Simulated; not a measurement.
# O7Zn2V2, r2SCAN: a self-consistent calculation at fixed positions

Program: an electronic-structure code (development build), plane waves with its own PAW datasets. The cell is strained, with displaced atoms. It was generated, and needn't be a real material.

## Input

Lengths are in Å, energies in eV and positions fractional. Keys for the starting density, mixing and convergence are left out.

```yaml
crystal:
  lattice:
    - [3.32890061, 4.19280109, 0.10999518]
    - [3.36421364, -4.22180837, -0.16658071]
    - [1.56240422, -0.16321465, -4.83115339]
  atoms:
    - { symbol: O, position: [0.39643317, 0.41533718, 0.82692035] }
    - { symbol: O, position: [0.60651596, 0.58568612, 0.22883723] }
    - { symbol: O, position: [0.36447575, 0.06250759, 0.26586354] }
    - { symbol: O, position: [0.94448436, 0.63294876, 0.67850759] }
    - { symbol: O, position: [0.61767601, 0.93235393, 0.72484017] }
    - { symbol: O, position: [0.04979087, 0.3443674, 0.32010157] }
    - { symbol: Zn, position: [0.32518962, 0.6723071, 0.52160759] }
    - { symbol: Zn, position: [0.68488445, 0.30932486, 0.4949196] }
    - { symbol: V, position: [0.22949622, 0.20350002, 0.07011815], spin: 2.0 }
    - { symbol: V, position: [0.77921195, 0.79262171, 0.88460606], spin: 2.0 }
    - { symbol: O, position: [0.00074286, 0.00821231, 0.00321451] }
kpoints:
  mp_grid: { grid: [4, 4, 4], shift: [0.5, 0.5, 0.0] }
magnetization:
  spin_polarized: true
scf:
  occupations: { method: gaussian, width: 0.053 }
hamiltonian:
  pseudopotentials: { kind: paw }
  xc: r2scan
basis:
  ecutwfc: 500
```

## Result

- Free energy: -16465.9503 eV per cell, -1496.9046 eV per atom (its zero depends on the PAW datasets)
- Energy extrapolated to zero smearing: -16465.9503 eV per cell
- Valence electrons: 92
- k-points at the start of the run: 32
- Spin: collinear, with every site's spin moment under 0.01 μB

Electrons near each atom are the smooth valence density's integral over a sphere (radii in Å: O 0.95, Zn 1.40, V 1.40). The spheres may overlap, only waves up to 11 Å⁻¹ are summed, and the values aren't ionic charges.

| Atom | Electrons |
|---|---|
| O 1 | 6.13 |
| O 2 | 5.74 |
| O 3 | 6.06 |
| O 4 | 5.69 |
| O 5 | 6.06 |
| O 6 | 5.66 |
| Zn 7 | 11.30 |
| Zn 8 | 11.46 |
| V 9 | 17.23 |
| V 10 | 15.23 |
| O 11 | 6.03 |

Long-wave Fourier components of the smooth valence density, as the integral over the cell of the density times exp(-iG·r), in electrons:

| h k l | d, Å | Re | Im |
|---|---|---|---|
| 1 0 0 | 5.096 | -5.63 | -0.05 |
| 0 1 0 | 5.036 | -3.48 | -1.07 |
| 0 0 1 | 4.810 | -0.26 | 2.46 |
| 1 -1 0 | 4.200 | 15.6 | 0.57 |
| 0 1 1 | 4.126 | -1.76 | -2.25 |
| 1 0 1 | 3.944 | -3.43 | -3.18 |
| 1 -1 -1 | 3.271 | 38.5 | -1.81 |
| 1 0 -1 | 3.175 | 20.6 | -2.86 |
| 1 1 0 | 3.175 | -6.54 | -1.01 |
| 1 1 1 | 3.146 | -39.6 | -0.97 |
| 1 -1 1 | 3.066 | 29.4 | -1.29 |
| 0 1 -1 | 3.063 | 30.0 | -1.48 |
| 2 -1 0 | 2.574 | 10.3 | -1.98 |
| 0 2 1 | 2.556 | -3.58 | -0.48 |

This state isn't known to be the ground state.
